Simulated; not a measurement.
# In, PBE: a self-consistent calculation at fixed positions

Program: an electronic-structure code (development build), plane waves with its own PAW datasets. The system is an isolated atom, molecule or cluster in a periodic box.

## Input

Lengths are in Å, energies in eV and positions fractional. Keys for the starting density, mixing and convergence are left out.

```yaml
crystal:
  lattice:
    - [7.581936, 0.0, 0.0]
    - [0.0, 5.421971, 0.0]
    - [0.0, 0.0, 7.939668]
  atoms:
    - { symbol: In, position: [0.726475, 0.50355, 0.285663] }
kpoints:
  mp_grid: { grid: [1, 1, 1], shift: [0.0, 0.0, 0.0] }
magnetization:
  spin_polarized: false
scf:
  occupations: { method: fermi_dirac }
  lower_state_search: "off"
hamiltonian:
  pseudopotentials: { kind: paw }
  xc: pbe
basis:
  ecutwfc: 420
```

## Result

- Free energy: -5595.7093 eV per cell, -5595.7093 eV per atom (its zero depends on the PAW datasets)
- Energy extrapolated to zero smearing: -5595.5970 eV per cell
- Valence electrons: 13
- k-points at the start of the run: 1
- Spin: not polarised

Electrons near each atom are the smooth valence density's integral over a sphere (radii in Å: In 1.40). The spheres may overlap, only waves up to 11 Å⁻¹ are summed, and the values aren't ionic charges.

| Atom | Electrons |
|---|---|
| In 1 | 11.21 |

Long-wave Fourier components of the smooth valence density, as its integral over the cell times exp(-iG·r), in electrons:

| h k l | d, Å | Re | Im |
|---|---|---|---|
| 0 0 1 | 7.940 | -2.59 | -11.4 |
| 1 0 0 | 7.582 | -1.71 | 11.5 |
| 1 0 1 | 5.483 | 10.6 | -0.81 |
| 1 0 -1 | 5.483 | -9.86 | -3.85 |
| 0 1 0 | 5.422 | -10.7 | 0.24 |
| 0 1 1 | 4.478 | 2.40 | 9.55 |
| 0 1 -1 | 4.478 | 1.97 | -9.65 |
| 1 1 0 | 4.410 | 1.22 | -9.71 |
| 1 -1 0 | 4.410 | 1.66 | -9.65 |
| 0 0 2 | 3.970 | -8.16 | 3.92 |
| 1 1 1 | 3.855 | -9.03 | 0.89 |
| 1 1 -1 | 3.855 | 8.52 | 3.11 |
| 1 -1 1 | 3.855 | -9.06 | 0.49 |
| 1 -1 -1 | 3.855 | 8.38 | 3.48 |

This state isn't known to be the ground state.
